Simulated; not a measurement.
# PrO2, RPBE: a self-consistent calculation at fixed positions

Program: an electronic-structure code (development build), plane waves with its own PAW datasets. The cell is strained, with displaced atoms. It was generated, and needn't be a real material.

## Input

Lengths are in Å, energies in eV and positions fractional. Keys for the starting density, mixing and convergence are left out.

```yaml
crystal:
  lattice:
    - [0.067587, 2.764863, 2.746432]
    - [2.75954, 0.075514, 2.738506]
    - [2.728569, 2.725966, 0.106485]
  atoms:
    - { symbol: Pr, position: [0.0106, 0.038567, 0.976186], spin: 2.0 }
    - { symbol: O, position: [0.267857, 0.281987, 0.242643], spin: 0.0 }
    - { symbol: O, position: [0.725831, 0.767969, 0.774897], spin: 0.0 }
kpoints:
  mp_grid: { grid: [6, 6, 6], shift: [0.0, 0.0, 0.5] }
magnetization:
  spin_polarized: true
scf:
  occupations: { method: gaussian, width: 0.0315 }
hamiltonian:
  pseudopotentials: { kind: paw }
  xc: rpbe
basis:
  ecutwfc: 420
```

## Result

- Free energy: -8087.2592 eV per cell, -2695.7531 eV per atom (its zero depends on the PAW datasets)
- Energy extrapolated to zero smearing: -8087.2584 eV per cell
- Valence electrons: 25
- k-points at the start of the run: 108
- Spin: collinear
- Total spin moment of the cell: about 1.0 μB

Electrons near each atom are the smooth valence density's integral over a sphere (radii in Å: Pr 1.40, O 0.95). The spheres may overlap, only waves up to 11 Å⁻¹ are summed, and the values aren't ionic charges. The spin moments are the program's own, from other spheres that don't overlap.

| Atom | Electrons | Spin moment, μB |
|---|---|---|
| Pr 1 | 10.60 | 1.12 |
| O 2 | 5.69 | -0.10 |
| O 3 | 5.69 | -0.10 |

Long-wave Fourier components of the smooth valence density, as its integral over the cell times exp(-iG·r), in electrons:

| h k l | d, Å | Re | Im |
|---|---|---|---|
| 1 1 1 | 3.216 | 6.78 | -1.11 |
| 1 0 0 | 3.111 | 4.66 | -0.41 |
| 0 1 0 | 3.099 | 5.28 | -1.34 |
| 0 0 1 | 3.051 | 6.59 | 0.80 |
| 0 1 1 | 2.709 | -3.52 | 1.34 |
| 1 0 1 | 2.706 | -3.70 | 0.70 |
| 1 1 0 | 2.686 | -3.73 | -0.30 |
| 2 1 1 | 1.948 | 7.71 | -1.46 |
| 1 2 1 | 1.943 | 7.37 | -2.80 |
| 1 1 2 | 1.926 | 7.60 | -1.42 |
| 1 -1 0 | 1.903 | 7.45 | 1.33 |
| 1 0 -1 | 1.874 | 7.14 | 0.01 |
| 0 1 -1 | 1.867 | 7.06 | -1.24 |
| 2 1 2 | 1.661 | 0.56 | 0.03 |

This state isn't known to be the ground state. An open f shell has many self-consistent states, and a run often ends in a higher one.
